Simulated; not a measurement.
# Yb4Mg2S8, PBE: a self-consistent calculation at fixed positions

Program: an electronic-structure code (development build), plane waves with its own PAW datasets. The cell is strained, with displaced atoms. It was generated, and needn't be a real material.

## Input

Lengths are in Å, energies in eV and positions fractional. Keys for the starting density, mixing and convergence are left out.

```yaml
crystal:
  lattice:
    - [0.015567, 5.487546, 5.499559]
    - [5.481377, 0.025818, 5.489308]
    - [5.483709, 5.479626, 0.023487]
  atoms:
    - { symbol: Yb, position: [0.615036, 0.635894, 0.620741] }
    - { symbol: Yb, position: [0.118, 0.62905, 0.62784] }
    - { symbol: Yb, position: [0.627181, 0.633401, 0.127825] }
    - { symbol: Yb, position: [0.628351, 0.122261, 0.63157] }
    - { symbol: Mg, position: [0.992003, 0.010667, 0.002618] }
    - { symbol: Mg, position: [0.265668, 0.258729, 0.252639] }
    - { symbol: S, position: [0.358706, 0.392912, 0.379519] }
    - { symbol: S, position: [0.376479, 0.88612, 0.875573] }
    - { symbol: S, position: [0.380727, 0.377715, 0.864749] }
    - { symbol: S, position: [0.864745, 0.392838, 0.859045] }
    - { symbol: S, position: [0.877597, 0.378678, 0.374534] }
    - { symbol: S, position: [0.877847, 0.875795, 0.869357] }
    - { symbol: S, position: [0.369294, 0.863453, 0.383879] }
    - { symbol: S, position: [0.871902, 0.863449, 0.378944] }
kpoints:
  mp_grid: { grid: [3, 3, 3], shift: [0.5, 0.5, 0.5] }
magnetization:
  spin_polarized: false
scf:
  occupations: { method: fermi_dirac }
  lower_state_search: "off"
hamiltonian:
  pseudopotentials: { kind: paw }
  xc: pbe
basis:
  ecutwfc: 420
```

## Result

- Free energy: -66266.1298 eV per cell, -4733.2950 eV per atom (its zero depends on the PAW datasets)
- Energy extrapolated to zero smearing: -66265.7515 eV per cell
- Valence electrons: 164
- k-points at the start of the run: 14
- Spin: not polarised

Electrons near each atom are the smooth valence density's integral over a sphere (radii in Å: Yb 1.40, Mg 1.40, S 1.32). The spheres may overlap, only waves up to 11 Å⁻¹ are summed, and the values aren't ionic charges.

| Atom | Electrons |
|---|---|
| Yb 1 | 22.05 |
| Yb 2 | 22.06 |
| Yb 3 | 22.01 |
| Yb 4 | 22.01 |
| Mg 5 | 9.13 |
| Mg 6 | 9.16 |
| S 7 | 5.42 |
| S 8 | 5.38 |
| S 9 | 5.40 |
| S 10 | 5.40 |
| S 11 | 5.36 |
| S 12 | 5.43 |
| S 13 | 5.43 |
| S 14 | 5.41 |

Long-wave Fourier components of the smooth valence density, as its integral over the cell times exp(-iG·r), in electrons:

| h k l | d, Å | Re | Im |
|---|---|---|---|
| 1 1 1 | 6.348 | -22.4 | -19.7 |
| 1 0 0 | 6.324 | -21.9 | 22.0 |
| 0 0 1 | 6.312 | -22.5 | 22.6 |
| 0 1 0 | 6.308 | -20.6 | 24.5 |
| 1 1 0 | 5.483 | -2.03 | 1.23 |
| 0 1 1 | 5.475 | 1.67 | -0.17 |
| 1 0 1 | 5.471 | -0.44 | 1.29 |
| 2 1 1 | 3.885 | 15.1 | -6.05 |
| 1 2 1 | 3.879 | 15.1 | -4.15 |
| 1 1 2 | 3.876 | 15.3 | -3.04 |
| 1 0 -1 | 3.869 | 15.5 | 0.52 |
| 1 -1 0 | 3.864 | 15.3 | 2.87 |
| 0 1 -1 | 3.861 | 15.5 | -3.61 |
| 2 2 1 | 3.314 | 30.3 | -29.4 |

This state isn't known to be the ground state.
